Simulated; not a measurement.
# Mg2K2As2, r2SCANh: a self-consistent calculation at fixed positions

Program: an electronic-structure code (development build), plane waves with its own PAW datasets. The cell is a known structure type with other elements put in, at an estimated volume. It was generated, and needn't be a real material.

## Input

Lengths are in Å, energies in eV and positions fractional. Keys for the starting density, mixing and convergence are left out.

```yaml
crystal:
  lattice:
    - [4.672505, 0.0, 0.0]
    - [0.0, 4.672505, 0.0]
    - [0.0, 0.0, 7.964233]
  atoms:
    - { symbol: Mg, position: [0.0, 0.0, 0.0] }
    - { symbol: Mg, position: [0.5, 0.5, 0.0] }
    - { symbol: K, position: [0.5, 0.0, 0.6456] }
    - { symbol: K, position: [0.0, 0.5, 0.3544] }
    - { symbol: As, position: [0.5, 0.0, 0.2001] }
    - { symbol: As, position: [0.0, 0.5, 0.7999] }
kpoints:
  mp_grid: { grid: [3, 3, 1], shift: [0, 0, 0] }
magnetization:
  spin_polarized: false
scf:
  occupations: { method: fermi_dirac }
hamiltonian:
  pseudopotentials: { kind: paw }
  xc: r2scanh
basis:
  ecutwfc: 500
```

## Result

The hybrid ran on the mesh above. Its free energy and density were then corrected to a 4×4×3 mesh, by adding the change that an r2SCAN run showed between the two meshes.

- Free energy: -16671.0174 eV per cell, -2778.5029 eV per atom (its zero depends on the PAW datasets)
- Valence electrons: 68
- k-points at the start of the run: 3
- Spin: not polarised

Electrons near each atom are the smooth valence density's integral over a sphere (radii in Å: Mg 1.40, K 1.40, As 1.40). The spheres may overlap, only waves up to 11 Å⁻¹ are summed, and the values aren't ionic charges.

| Atom | Electrons |
|---|---|
| Mg 1 | 8.82 |
| Mg 2 | 8.82 |
| K 3 | 7.83 |
| K 4 | 7.83 |
| As 5 | 14.06 |
| As 6 | 14.06 |

Long-wave Fourier components of the smooth valence density, as its integral over the cell times exp(-iG·r), in electrons:

| h k l | d, Å | Re | Im |
|---|---|---|---|
| 0 0 1 | 7.964 | 17.6 | 0.00 |
| 0 1 1 | 4.030 | 0.00 | -13.0 |
| 0 1 -1 | 4.030 | 0.00 | 13.0 |
| 1 0 1 | 4.030 | 0.00 | 13.0 |
| 1 0 -1 | 4.030 | 0.00 | -13.0 |
| 0 0 2 | 3.982 | -6.83 | 0.00 |
| 1 1 0 | 3.304 | -17.8 | 0.00 |
| 1 -1 0 | 3.304 | -17.8 | 0.00 |
| 1 1 1 | 3.052 | 14.2 | 0.00 |
| 1 1 -1 | 3.052 | 14.2 | 0.00 |
| 1 -1 1 | 3.052 | 14.2 | 0.00 |
| 1 -1 -1 | 3.052 | 14.2 | 0.00 |
| 0 1 2 | 3.031 | 0.00 | -21.8 |
| 0 1 -2 | 3.031 | 0.00 | 21.8 |

This state isn't known to be the ground state.
